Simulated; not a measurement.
# SbTb, a composed functional: a self-consistent calculation at fixed positions

Program: an electronic-structure code (development build), plane waves with its own PAW datasets. The cell is a crystal's, with a point defect. It was generated, and needn't be a real material.

## Input

Lengths are in Å, energies in eV and positions fractional. Keys for the starting density, mixing and convergence are left out.

```yaml
crystal:
  lattice:
    - [0.01002, 3.073321, 3.144476]
    - [3.124445, -0.017916, 3.172412]
    - [3.122709, 3.099521, -0.01618]
  atoms:
    - { symbol: Sb, position: [0.992704, 0.981414, 0.021198] }
    - { symbol: Tb, position: [0.49503, 0.491847, 0.484297] }
kpoints:
  mp_grid: { grid: [5, 5, 5], shift: [0.0, 0.5, 0.5] }
magnetization:
  spin_polarized: false
scf:
  occupations: { method: fermi_dirac }
  lower_state_search: "off"
hamiltonian:
  pseudopotentials: { kind: paw }
  xc:
    exchange: { pbe: { weight: 1.0, kappa: 0.798, mu: 0.2313 } }
    correlation: lda
basis:
  ecutwfc: 420
```

## Result

- Free energy: -16582.5921 eV per cell, -8291.2960 eV per atom (its zero depends on the PAW datasets)
- Energy extrapolated to zero smearing: -16582.4286 eV per cell
- Valence electrons: 34
- k-points at the start of the run: 63
- Spin: not polarised

Electrons near each atom are the smooth valence density's integral over a sphere (radii in Å: Sb 1.40, Tb 1.40). The spheres may overlap, only waves up to 11 Å⁻¹ are summed, and the values aren't ionic charges.

| Atom | Electrons |
|---|---|
| Sb 1 | 13.35 |
| Tb 2 | 16.86 |

Long-wave Fourier components of the smooth valence density, as its integral over the cell times exp(-iG·r), in electrons:

| h k l | d, Å | Re | Im |
|---|---|---|---|
| 0 1 0 | 3.628 | -2.92 | 0.53 |
| 0 0 1 | 3.626 | -2.89 | -2.69 |
| 1 1 1 | 3.601 | -2.64 | -2.08 |
| 1 0 0 | 3.585 | -2.85 | 0.06 |
| 1 1 0 | 3.166 | 21.3 | 2.51 |
| 0 1 1 | 3.119 | 21.1 | 1.63 |
| 1 0 1 | 3.095 | 21.0 | 0.73 |
| 0 1 -1 | 2.229 | 15.2 | 1.21 |
| 1 2 1 | 2.226 | 15.1 | 3.00 |
| 1 0 -1 | 2.218 | 15.3 | 0.58 |
| 1 1 2 | 2.200 | 14.8 | 1.74 |
| 2 1 1 | 2.198 | 15.0 | 2.32 |
| 1 -1 0 | 2.194 | 15.1 | -0.63 |
| 1 2 0 | 1.912 | -1.99 | 0.53 |

This state isn't known to be the ground state.
